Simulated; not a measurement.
# S8Sc4Mn2, r2SCAN: a self-consistent calculation at fixed positions

Program: an electronic-structure code (development build), plane waves with its own PAW datasets. The cell is strained, with displaced atoms. It was generated, and needn't be a real material.

## Input

Lengths are in Å, energies in eV and positions fractional. Keys for the starting density, mixing and convergence are left out.

```yaml
crystal:
  lattice:
    - [0.002178, 5.327689, 5.329585]
    - [5.322418, 0.000267, 5.331496]
    - [5.318012, 5.325194, 0.004673]
  atoms:
    - { symbol: S, position: [0.256353, 0.255497, 0.264783] }
    - { symbol: S, position: [0.271757, 0.747687, 0.747773] }
    - { symbol: S, position: [0.258232, 0.257513, 0.723623] }
    - { symbol: S, position: [0.732337, 0.271602, 0.750306] }
    - { symbol: S, position: [0.71862, 0.263133, 0.254755] }
    - { symbol: S, position: [0.738922, 0.745876, 0.735616] }
    - { symbol: S, position: [0.251446, 0.729562, 0.272837] }
    - { symbol: S, position: [0.740944, 0.751072, 0.256939] }
    - { symbol: Sc, position: [0.505518, 0.498471, 0.498931] }
    - { symbol: Sc, position: [0.997747, 0.504436, 0.488487] }
    - { symbol: Sc, position: [0.495993, 0.498611, 0.996783] }
    - { symbol: Sc, position: [0.494534, 0.007098, 0.502683] }
    - { symbol: Mn, position: [0.118953, 0.129346, 0.124515] }
    - { symbol: Mn, position: [0.883934, 0.870241, 0.877951] }
kpoints:
  mp_grid: { grid: [3, 3, 3], shift: [0.5, 0.5, 0.5] }
magnetization:
  spin_polarized: false
scf:
  occupations: { method: fermi_dirac }
  lower_state_search: "off"
hamiltonian:
  pseudopotentials: { kind: paw }
  xc: r2scan
basis:
  ecutwfc: 500
```

## Result

- Free energy: -23635.3513 eV per cell, -1688.2394 eV per atom (its zero depends on the PAW datasets)
- Energy extrapolated to zero smearing: -23635.1797 eV per cell
- Valence electrons: 122
- k-points at the start of the run: 14
- Spin: not polarised

Electrons near each atom are the smooth valence density's integral over a sphere (radii in Å: S 1.32, Sc 1.40, Mn 1.40). The spheres may overlap, only waves up to 11 Å⁻¹ are summed, and the values aren't ionic charges.

| Atom | Electrons |
|---|---|
| S 1 | 5.45 |
| S 2 | 5.45 |
| S 3 | 5.43 |
| S 4 | 5.43 |
| S 5 | 5.44 |
| S 6 | 5.41 |
| S 7 | 5.41 |
| S 8 | 5.44 |
| Sc 9 | 9.53 |
| Sc 10 | 9.51 |
| Sc 11 | 9.54 |
| Sc 12 | 9.58 |
| Mn 13 | 14.06 |
| Mn 14 | 14.16 |

Long-wave Fourier components of the smooth valence density, as the integral over the cell of the density times exp(-iG·r), in electrons:

| h k l | d, Å | Re | Im |
|---|---|---|---|
| 1 1 1 | 6.151 | 3.01 | 1.22 |
| 0 1 0 | 6.151 | -2.28 | -0.26 |
| 1 0 0 | 6.148 | -1.93 | -0.36 |
| 0 0 1 | 6.144 | -2.09 | -0.54 |
| 1 1 0 | 5.328 | 0.42 | 0.84 |
| 1 0 1 | 5.326 | 1.56 | -0.38 |
| 0 1 1 | 5.319 | -0.43 | 0.88 |
| 2 1 1 | 3.768 | -23.4 | -0.10 |
| 1 2 1 | 3.767 | -23.3 | -0.88 |
| 0 1 -1 | 3.766 | 23.3 | -0.26 |
| 1 -1 0 | 3.764 | 23.3 | -1.85 |
| 1 1 2 | 3.763 | -23.3 | 2.04 |
| 1 0 -1 | 3.762 | 23.2 | 1.65 |
| 2 2 1 | 3.214 | -28.7 | 1.16 |

This state isn't known to be the ground state. Spin polarisation was switched off, and a magnetic state may lie much lower.
